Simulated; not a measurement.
# Cu2Si2Gd, a composed functional: a self-consistent calculation at fixed positions

Program: an electronic-structure code (development build), plane waves with its own PAW datasets. The cell is disordered. It was generated, and needn't be a real material.

## Input

Lengths are in Å, energies in eV and positions fractional. Keys for the starting density, mixing and convergence are left out.

```yaml
crystal:
  lattice:
    - [4.259848, 0.60743, -0.477978]
    - [-0.142769, 4.253555, 0.843605]
    - [-0.451464, -0.417192, 4.305249]
  atoms:
    - { symbol: Cu, position: [0.799922, 0.257123, 0.935009] }
    - { symbol: Cu, position: [0.36248, 0.217935, 0.193606] }
    - { symbol: Si, position: [0.017524, 0.356185, 0.503702] }
    - { symbol: Si, position: [0.996033, 0.750412, 0.143701] }
    - { symbol: Gd, position: [0.375814, 0.802872, 0.735577] }
kpoints:
  mp_grid: { grid: [4, 4, 4], shift: [0.5, 0.0, 0.0] }
magnetization:
  spin_polarized: false
scf:
  occupations: { method: fermi_dirac, width: 0.0199 }
  lower_state_search: standard
hamiltonian:
  pseudopotentials: { kind: paw }
  xc: { exchange: r2scan, correlation: pbe }
basis:
  ecutwfc: 500
```

## Result

- Free energy: -23876.1115 eV per cell, -4775.2223 eV per atom (its zero depends on the PAW datasets)
- Energy extrapolated to zero smearing: -23876.1096 eV per cell
- Valence electrons: 64
- k-points at the start of the run: 32
- Spin: not polarised

Electrons near each atom are the smooth valence density's integral over a sphere (radii in Å: Cu 1.40, Si 1.40, Gd 1.40). The spheres may overlap, only waves up to 11 Å⁻¹ are summed, and the values aren't ionic charges.

| Atom | Electrons |
|---|---|
| Cu 1 | 19.05 |
| Cu 2 | 18.81 |
| Si 3 | 3.77 |
| Si 4 | 3.79 |
| Gd 5 | 16.09 |

Long-wave Fourier components of the smooth valence density, as its integral over the cell times exp(-iG·r), in electrons:

| h k l | d, Å | Re | Im |
|---|---|---|---|
| 0 1 0 | 4.290 | 5.62 | -19.5 |
| 0 0 1 | 4.205 | 18.8 | 2.74 |
| 1 0 0 | 4.193 | -10.8 | -6.46 |
| 1 0 -1 | 3.396 | 9.60 | 8.47 |
| 0 1 1 | 3.209 | -16.3 | -17.4 |
| 1 1 0 | 3.178 | 4.76 | -7.51 |
| 1 -1 0 | 2.846 | -14.4 | -3.22 |
| 0 1 -1 | 2.832 | 16.7 | -17.7 |
| 1 -1 -1 | 2.677 | 8.33 | 19.8 |
| 1 0 1 | 2.671 | -7.36 | 12.0 |
| 1 1 -1 | 2.648 | -9.35 | -20.9 |
| 1 1 1 | 2.436 | 23.0 | 18.5 |
| 0 2 0 | 2.145 | -28.9 | 0.90 |
| 1 -1 1 | 2.130 | -20.7 | -18.6 |

This state isn't known to be the ground state.
